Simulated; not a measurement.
# Ba4As2, PBE: a self-consistent calculation at fixed positions

Program: an electronic-structure code (development build), plane waves with its own PAW datasets. The cell is a slab in vacuum. It was generated, and needn't be a real material.

## Input

Lengths are in Å, energies in eV and positions fractional. Keys for the starting density, mixing and convergence are left out.

```yaml
crystal:
  lattice:
    - [5.026502, 0.0, 0.0]
    - [2.146811, 9.078444, 0.0]
    - [0.0, 0.0, 20.428118]
  atoms:
    - { symbol: Ba, position: [0.890832, 0.114005, 0.59981198] }
    - { symbol: Ba, position: [0.454094, 0.049191, 0.47978235] }
    - { symbol: Ba, position: [0.250405, 0.436211, 0.55819748] }
    - { symbol: Ba, position: [0.662163, 0.664863, 0.40018802] }
    - { symbol: As, position: [0.058105, 0.797639, 0.51224608] }
    - { symbol: As, position: [0.849402, 0.302489, 0.45269747] }
kpoints:
  mp_grid: { grid: [4, 2, 1], shift: [0.0, 0.5, 0.0] }
magnetization:
  spin_polarized: false
scf:
  occupations: { method: fermi_dirac }
hamiltonian:
  pseudopotentials: { kind: paw }
  xc: pbe
basis:
  ecutwfc: 420
efield:
  axis: 3
  dipole_correction: true
```

## Result

- Free energy: -33512.5991 eV per cell, -5585.4332 eV per atom (its zero depends on the PAW datasets)
- Energy extrapolated to zero smearing: -33512.5264 eV per cell
- Valence electrons: 70
- k-points at the start of the run: 4
- Spin: not polarised

Electrons near each atom are the smooth valence density's integral over a sphere (radii in Å: Ba 1.40, As 1.40). The spheres may overlap, only waves up to 11 Å⁻¹ are summed, and the values aren't ionic charges.

| Atom | Electrons |
|---|---|
| Ba 1 | 7.37 |
| Ba 2 | 7.38 |
| Ba 3 | 7.34 |
| Ba 4 | 7.31 |
| As 5 | 13.89 |
| As 6 | 13.89 |

Long-wave Fourier components of the smooth valence density, as its integral over the cell times exp(-iG·r), in electrons:

| h k l | d, Å | Re | Im |
|---|---|---|---|
| 0 0 1 | 20.428 | -63.6 | -0.97 |
| 0 0 2 | 10.214 | 47.5 | 2.21 |
| 0 1 0 | 9.078 | 2.08 | -4.31 |
| 0 1 1 | 8.296 | 0.89 | 7.72 |
| 0 1 -1 | 8.296 | -5.34 | -0.49 |
| 0 0 3 | 6.809 | -28.7 | -3.63 |
| 0 1 2 | 6.786 | -0.25 | -7.60 |
| 0 1 -2 | 6.786 | 5.72 | 4.22 |
| 0 1 3 | 5.447 | -4.91 | 3.55 |
| 0 1 -3 | 5.447 | -2.44 | -5.70 |
| 0 0 4 | 5.107 | 13.4 | 4.82 |
| 1 0 0 | 4.892 | 15.1 | 6.97 |
| 1 1 0 | 4.791 | 9.98 | -0.15 |
| 1 0 1 | 4.757 | -8.27 | -1.34 |

This state isn't known to be the ground state.
